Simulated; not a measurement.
# SnMoPd, PBEsol with spin-orbit coupling: a self-consistent calculation at fixed positions

Program: an electronic-structure code (development build), plane waves with its own PAW datasets. The cell is a known structure type with other elements put in, then strained and with its atoms displaced. It was generated, and needn't be a real material.

## Input

Lengths are in Å, energies in eV and positions fractional. Keys for the starting density, mixing and convergence are left out.

```yaml
crystal:
  lattice:
    - [0.037686, 3.017744, 3.042716]
    - [3.018661, 0.094752, 2.98565]
    - [3.184346, 3.126364, -0.070934]
  atoms:
    - { symbol: Sn, position: [0.370446, 0.480183, 0.602627] }
    - { symbol: Mo, position: [0.932989, 0.947378, 0.960206] }
    - { symbol: Pd, position: [0.248743, 0.230762, 0.172043] }
kpoints:
  mp_grid: { grid: [5, 5, 5], shift: [0.5, 0.5, 0.5] }
magnetization:
  noncollinear: true
  spin_orbit: true
scf:
  occupations: { method: fermi_dirac }
hamiltonian:
  pseudopotentials: { kind: paw_fr }
  xc: pbesol
basis:
  ecutwfc: 420
```

## Result

- Free energy: -17754.9604 eV per cell, -5918.3201 eV per atom (its zero depends on the PAW datasets)
- Energy extrapolated to zero smearing: -17754.8814 eV per cell
- Valence electrons: 46
- k-points at the start of the run: 63
- Spin: spinor wavefunctions, with every site's spin moment under 0.01 μB

Electrons near each atom are the smooth valence density's integral over a sphere (radii in Å: Sn 1.40, Mo 1.40, Pd 1.40). The spheres may overlap, only waves up to 11 Å⁻¹ are summed, and the values aren't ionic charges.

| Atom | Electrons |
|---|---|
| Sn 1 | 12.99 |
| Mo 2 | 12.78 |
| Pd 3 | 18.12 |

Long-wave Fourier components of the smooth valence density, as its integral over the cell times exp(-iG·r), in electrons:

| h k l | d, Å | Re | Im |
|---|---|---|---|
| 0 0 1 | 3.655 | 7.62 | -3.65 |
| 1 1 1 | 3.546 | -11.7 | 15.5 |
| 1 0 0 | 3.487 | 1.87 | -16.0 |
| 0 1 0 | 3.402 | 0.78 | -10.9 |
| 0 1 1 | 3.075 | 4.04 | -6.60 |
| 1 1 0 | 3.048 | -1.08 | 10.5 |
| 1 0 1 | 3.020 | 3.85 | 0.61 |
| 1 1 2 | 2.230 | 11.0 | 10.6 |
| 1 0 -1 | 2.211 | 13.2 | 2.74 |
| 0 1 -1 | 2.148 | 16.6 | 1.36 |
| 2 1 1 | 2.142 | 9.87 | 14.8 |
| 1 2 1 | 2.121 | 12.2 | 12.4 |
| 1 -1 0 | 2.087 | 16.7 | 3.03 |
| 0 1 2 | 1.908 | -5.27 | 10.4 |

A later search on this cell and these settings reached a lower state, so the state above isn't the ground state.
